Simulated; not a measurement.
# BaHoS2, a composed functional: a self-consistent calculation at fixed positions

Program: an electronic-structure code (development build), plane waves with its own PAW datasets. The cell is a known structure type with other elements put in, at an estimated volume. It was generated, and needn't be a real material.

## Input

Lengths are in Å, energies in eV and positions fractional. Keys for the starting density, mixing and convergence are left out.

```yaml
crystal:
  lattice:
    - [4.049472, 0.0, 0.0]
    - [-2.024736, 3.506947, 0.0]
    - [-2.024736, 1.168982, 7.364821]
  atoms:
    - { symbol: Ba, position: [0.0, 0.0, 0.0] }
    - { symbol: Ho, position: [0.5, 0.5, 0.5] }
    - { symbol: S, position: [0.2343, 0.7657, 0.7029] }
    - { symbol: S, position: [0.7657, 0.2343, 0.2971] }
kpoints:
  mp_grid: { grid: [5, 5, 3], shift: [0.5, 0.5, 0.5] }
magnetization:
  spin_polarized: false
scf:
  occupations: { method: gaussian, width: 0.0128 }
  lower_state_search: standard
hamiltonian:
  pseudopotentials: { kind: paw }
  xc: { exchange: r2scan, correlation: pbesol }
basis:
  ecutwfc: 500
```

## Result

- Free energy: -19140.5484 eV per cell, -4785.1371 eV per atom (its zero depends on the PAW datasets)
- Energy extrapolated to zero smearing: -19140.5467 eV per cell
- Valence electrons: 43
- k-points at the start of the run: 24
- Spin: not polarised

Electrons near each atom are the smooth valence density's integral over a sphere (radii in Å: Ba 1.40, Ho 1.40, S 1.32). The spheres may overlap, only waves up to 11 Å⁻¹ are summed, and the values aren't ionic charges.

| Atom | Electrons |
|---|---|
| Ba 1 | 7.40 |
| Ho 2 | 18.90 |
| S 3 | 5.47 |
| S 4 | 5.47 |

Long-wave Fourier components of the smooth valence density, as its integral over the cell times exp(-iG·r), in electrons:

| h k l | d, Å | Re | Im |
|---|---|---|---|
| 0 0 1 | 7.365 | -14.2 | 0.00 |
| 0 0 2 | 3.682 | 13.9 | 0.00 |
| 0 1 0 | 3.464 | -9.81 | 0.00 |
| 1 0 0 | 3.464 | -9.81 | 0.00 |
| 1 -1 -1 | 3.464 | -9.81 | 0.00 |
| 0 1 1 | 3.343 | 12.3 | 0.00 |
| 1 0 -1 | 3.343 | 12.3 | 0.00 |
| 1 -1 0 | 3.343 | 12.3 | 0.00 |
| 0 1 -1 | 2.961 | 21.7 | 0.00 |
| 1 0 1 | 2.961 | 21.7 | 0.00 |
| 1 -1 -2 | 2.961 | 21.7 | 0.00 |
| 0 1 2 | 2.747 | -7.77 | 0.00 |
| 1 0 -2 | 2.747 | -7.77 | 0.00 |
| 1 -1 1 | 2.747 | -7.77 | 0.00 |

This state isn't known to be the ground state.
